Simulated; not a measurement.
# SiNb, HSE06: a self-consistent calculation at fixed positions

Program: an electronic-structure code (development build), plane waves with its own PAW datasets. The cell is a known structure type with other elements put in, then strained and with its atoms displaced. It was generated, and needn't be a real material.

## Input

Lengths are in Å, energies in eV and positions fractional. Keys for the starting density, mixing and convergence are left out.

```yaml
crystal:
  lattice:
    - [2.966036, -0.003851, -0.016157]
    - [-0.003851, 2.921824, -0.014678]
    - [-0.021655, -0.019672, 3.855176]
  atoms:
    - { symbol: Si, position: [0.42111, 0.552184, 0.540862] }
    - { symbol: Nb, position: [0.963627, 0.961099, 0.991976] }
kpoints:
  mp_grid: { grid: [4, 5, 3], shift: [0, 0, 0] }
magnetization:
  spin_polarized: false
scf:
  occupations: { method: gaussian, width: 0.0275 }
hamiltonian:
  pseudopotentials: { kind: paw }
  xc: hse06
basis:
  ecutwfc: 420
```

## Result

The hybrid ran on the mesh above. Its free energy and density were then corrected to a 6×6×5 mesh, by adding the change that a PBE run showed between the two meshes.

- Free energy: -5190.6422 eV per cell, -2595.3211 eV per atom (its zero depends on the PAW datasets)
- Valence electrons: 17
- k-points at the start of the run: 31
- Spin: not polarised

Electrons near each atom are the smooth valence density's integral over a sphere (radii in Å: Si 1.40, Nb 1.40). The spheres may overlap, only waves up to 11 Å⁻¹ are summed, and the values aren't ionic charges.

| Atom | Electrons |
|---|---|
| Si 1 | 3.48 |
| Nb 2 | 11.42 |

Long-wave Fourier components of the smooth valence density, as its integral over the cell times exp(-iG·r), in electrons:

| h k l | d, Å | Re | Im |
|---|---|---|---|
| 0 0 1 | 3.855 | 6.81 | 0.93 |
| 1 0 0 | 2.966 | 5.58 | 0.97 |
| 0 1 0 | 2.922 | 5.41 | 1.99 |
| 1 0 -1 | 2.363 | 5.04 | 1.08 |
| 0 1 -1 | 2.340 | 5.11 | 0.89 |
| 1 0 1 | 2.338 | 4.91 | 1.41 |
| 0 1 1 | 2.317 | 4.74 | 1.21 |
| 1 -1 0 | 2.084 | 3.90 | 0.04 |
| 1 1 0 | 2.079 | 3.53 | 1.76 |
| 0 0 2 | 1.927 | 3.32 | 0.38 |
| 1 1 -1 | 1.841 | 2.89 | 1.32 |
| 1 -1 -1 | 1.834 | 3.07 | -0.07 |
| 1 -1 1 | 1.833 | 3.15 | 0.16 |
| 1 1 1 | 1.818 | 2.71 | 1.46 |

This state isn't known to be the ground state.
